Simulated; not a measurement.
# Cu4S2, r2SCAN: a self-consistent calculation at fixed positions

Program: an electronic-structure code (development build), plane waves with its own PAW datasets. The cell is a known structure type with other elements put in, then strained and with its atoms displaced. It was generated, and needn't be a real material.

## Input

Lengths are in Å, energies in eV and positions fractional. Keys for the starting density, mixing and convergence are left out.

```yaml
crystal:
  lattice:
    - [3.865375, 0.103062, -0.053373]
    - [0.102183, 3.82828, -0.05975]
    - [-0.082042, -0.092634, 5.8207]
  atoms:
    - { symbol: Cu, position: [0.248263, 0.753449, 0.095647] }
    - { symbol: Cu, position: [0.740345, 0.258392, 0.89708] }
    - { symbol: Cu, position: [0.250058, 0.246738, 0.447795] }
    - { symbol: Cu, position: [0.765011, 0.751345, 0.553903] }
    - { symbol: S, position: [0.231892, 0.25903, 0.873036] }
    - { symbol: S, position: [0.743175, 0.759603, 0.125915] }
kpoints:
  mp_grid: { grid: [5, 5, 3], shift: [0.0, 0.0, 0.0] }
magnetization:
  spin_polarized: false
scf:
  occupations: { method: fermi_dirac }
  lower_state_search: "off"
hamiltonian:
  pseudopotentials: { kind: paw }
  xc: r2scan
basis:
  ecutwfc: 500
```

## Result

- Free energy: -28332.2835 eV per cell, -4722.0473 eV per atom (its zero depends on the PAW datasets)
- Energy extrapolated to zero smearing: -28332.2468 eV per cell
- Valence electrons: 88
- k-points at the start of the run: 38
- Spin: not polarised

Electrons near each atom are the smooth valence density's integral over a sphere (radii in Å: Cu 1.40, S 1.32). The spheres may overlap, only waves up to 11 Å⁻¹ are summed, and the values aren't ionic charges.

| Atom | Electrons |
|---|---|
| Cu 1 | 19.74 |
| Cu 2 | 19.73 |
| Cu 3 | 18.20 |
| Cu 4 | 18.19 |
| S 5 | 6.19 |
| S 6 | 6.16 |

Long-wave Fourier components of the smooth valence density, as the integral over the cell of the density times exp(-iG·r), in electrons:

| h k l | d, Å | Re | Im |
|---|---|---|---|
| 0 0 1 | 5.817 | 2.03 | 0.85 |
| 1 0 0 | 3.860 | 0.96 | -0.07 |
| 0 1 0 | 3.823 | -0.02 | 0.02 |
| 1 0 -1 | 3.257 | 21.3 | -0.45 |
| 0 1 -1 | 3.240 | -12.8 | 1.45 |
| 1 0 1 | 3.178 | -24.8 | -0.12 |
| 0 1 1 | 3.151 | 11.0 | -0.48 |
| 0 0 2 | 2.909 | 31.6 | 0.17 |
| 1 1 0 | 2.791 | -4.54 | 1.01 |
| 1 -1 0 | 2.647 | 4.11 | -2.88 |
| 1 1 -1 | 2.558 | 45.1 | -1.52 |
| 1 1 1 | 2.476 | 43.2 | -0.75 |
| 1 -1 1 | 2.412 | -42.4 | -0.20 |
| 1 -1 -1 | 2.407 | -44.0 | 0.44 |

This state isn't known to be the ground state.
